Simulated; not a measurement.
# ZrC, PBE: a self-consistent calculation at fixed positions

Program: an electronic-structure code (development build), plane waves with its own PAW datasets. The cell matches entry 1562921 of the Crystallography Open Database, at 1.076 times its volume per atom.

## Input

Lengths are in Å, energies in eV and positions fractional. Keys for the starting density, mixing and convergence are left out.

```yaml
crystal:
  lattice:
    - [0.0, 2.408356, 2.408356]
    - [2.408356, 0.0, 2.408356]
    - [2.408356, 2.408356, 0.0]
  atoms:
    - { symbol: Zr, position: [0.0, 0.0, 0.0] }
    - { symbol: C, position: [0.5, 0.5, 0.5] }
kpoints:
  mp_grid: { grid: [6, 6, 6], shift: [0.0, 0.0, 0.0] }
magnetization:
  spin_polarized: false
scf:
  occupations: { method: gaussian, width: 0.0184 }
  lower_state_search: "off"
hamiltonian:
  pseudopotentials: { kind: paw }
  xc: pbe
basis:
  ecutwfc: 420
```

## Result

- Free energy: -4436.4069 eV per cell, -2218.2034 eV per atom (its zero depends on the PAW datasets)
- Energy extrapolated to zero smearing: -4436.4069 eV per cell
- Valence electrons: 16
- k-points at the start of the run: 16
- Spin: not polarised

Electrons near each atom are the smooth valence density's integral over a sphere (radii in Å: Zr 1.40, C 1.06). The spheres may overlap, only waves up to 11 Å⁻¹ are summed, and the values aren't ionic charges.

| Atom | Electrons |
|---|---|
| Zr 1 | 10.10 |
| C 2 | 3.73 |

Long-wave Fourier components of the smooth valence density, as its integral over the cell times exp(-iG·r), in electrons:

| h k l | d, Å | Re | Im |
|---|---|---|---|
| 0 0 1 | 2.781 | 3.16 | 0.00 |
| 0 1 0 | 2.781 | 3.16 | 0.00 |
| 1 0 0 | 2.781 | 3.16 | 0.00 |
| 1 1 1 | 2.781 | 3.16 | 0.00 |
| 0 1 1 | 2.408 | 6.16 | 0.00 |
| 1 0 1 | 2.408 | 6.16 | 0.00 |
| 1 1 0 | 2.408 | 6.16 | 0.00 |
| 0 1 -1 | 1.703 | 2.85 | 0.00 |
| 1 0 -1 | 1.703 | 2.85 | 0.00 |
| 1 1 2 | 1.703 | 2.85 | 0.00 |
| 1 2 1 | 1.703 | 2.85 | 0.00 |
| 1 -1 0 | 1.703 | 2.85 | 0.00 |
| 2 1 1 | 1.703 | 2.85 | 0.00 |
| 0 1 2 | 1.452 | 0.94 | 0.00 |

This state isn't known to be the ground state.
